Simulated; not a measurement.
# RuLa2In8, a composed functional: a self-consistent calculation at fixed positions

Program: an electronic-structure code (development build), plane waves with its own PAW datasets. The cell is a known structure type with other elements put in, at an estimated volume. It was generated, and needn't be a real material.

## Input

Lengths are in Å, energies in eV and positions fractional. Keys for the starting density, mixing and convergence are left out.

```yaml
crystal:
  lattice:
    - [4.759558, 0.0, 0.0]
    - [0.0, 4.759558, 0.0]
    - [0.0, 0.0, 12.505743]
  atoms:
    - { symbol: Ru, position: [0.0, 0.0, 0.0] }
    - { symbol: La, position: [0.0, 0.0, 0.30627] }
    - { symbol: La, position: [0.0, 0.0, 0.69373] }
    - { symbol: In, position: [0.5, 0.0, 0.5] }
    - { symbol: In, position: [0.0, 0.5, 0.5] }
    - { symbol: In, position: [0.5, 0.0, 0.11788] }
    - { symbol: In, position: [0.0, 0.5, 0.11788] }
    - { symbol: In, position: [0.5, 0.0, 0.88212] }
    - { symbol: In, position: [0.0, 0.5, 0.88212] }
    - { symbol: In, position: [0.5, 0.5, 0.30368] }
    - { symbol: In, position: [0.5, 0.5, 0.69632] }
kpoints:
  mp_grid: { grid: [4, 4, 2], shift: [0.0, 0.0, 0.0] }
magnetization:
  spin_polarized: false
scf:
  occupations: { method: gaussian, width: 0.2182 }
  lower_state_search: "off"
hamiltonian:
  pseudopotentials: { kind: paw }
  xc: { exchange: r2scan, correlation: pbe }
basis:
  ecutwfc: 500
```

## Result

- Free energy: -63314.9758 eV per cell, -5755.9069 eV per atom (its zero depends on the PAW datasets)
- Energy extrapolated to zero smearing: -63314.9154 eV per cell
- Valence electrons: 142
- k-points at the start of the run: 12
- Spin: not polarised

Electrons near each atom are the smooth valence density's integral over a sphere (radii in Å: Ru 1.40, La 1.40, In 1.40). The spheres may overlap, only waves up to 11 Å⁻¹ are summed, and the values aren't ionic charges.

| Atom | Electrons |
|---|---|
| Ru 1 | 15.12 |
| La 2 | 8.24 |
| La 3 | 8.24 |
| In 4 | 11.40 |
| In 5 | 11.40 |
| In 6 | 11.47 |
| In 7 | 11.47 |
| In 8 | 11.47 |
| In 9 | 11.47 |
| In 10 | 11.43 |
| In 11 | 11.43 |

Long-wave Fourier components of the smooth valence density, as its integral over the cell times exp(-iG·r), in electrons:

| h k l | d, Å | Re | Im |
|---|---|---|---|
| 0 0 1 | 12.506 | 12.1 | 0.00 |
| 0 0 2 | 6.253 | 10.3 | 0.00 |
| 0 1 0 | 4.760 | 6.78 | 0.00 |
| 1 0 0 | 4.760 | 6.78 | 0.00 |
| 0 1 1 | 4.448 | 14.7 | 0.00 |
| 0 1 -1 | 4.448 | 14.7 | 0.00 |
| 1 0 1 | 4.448 | 14.7 | 0.00 |
| 1 0 -1 | 4.448 | 14.7 | 0.00 |
| 0 0 3 | 4.169 | -2.85 | 0.00 |
| 0 1 2 | 3.787 | 17.3 | 0.00 |
| 0 1 -2 | 3.787 | 17.3 | 0.00 |
| 1 0 2 | 3.787 | 17.3 | 0.00 |
| 1 0 -2 | 3.787 | 17.3 | 0.00 |
| 1 1 0 | 3.365 | -13.2 | 0.00 |

This state isn't known to be the ground state.
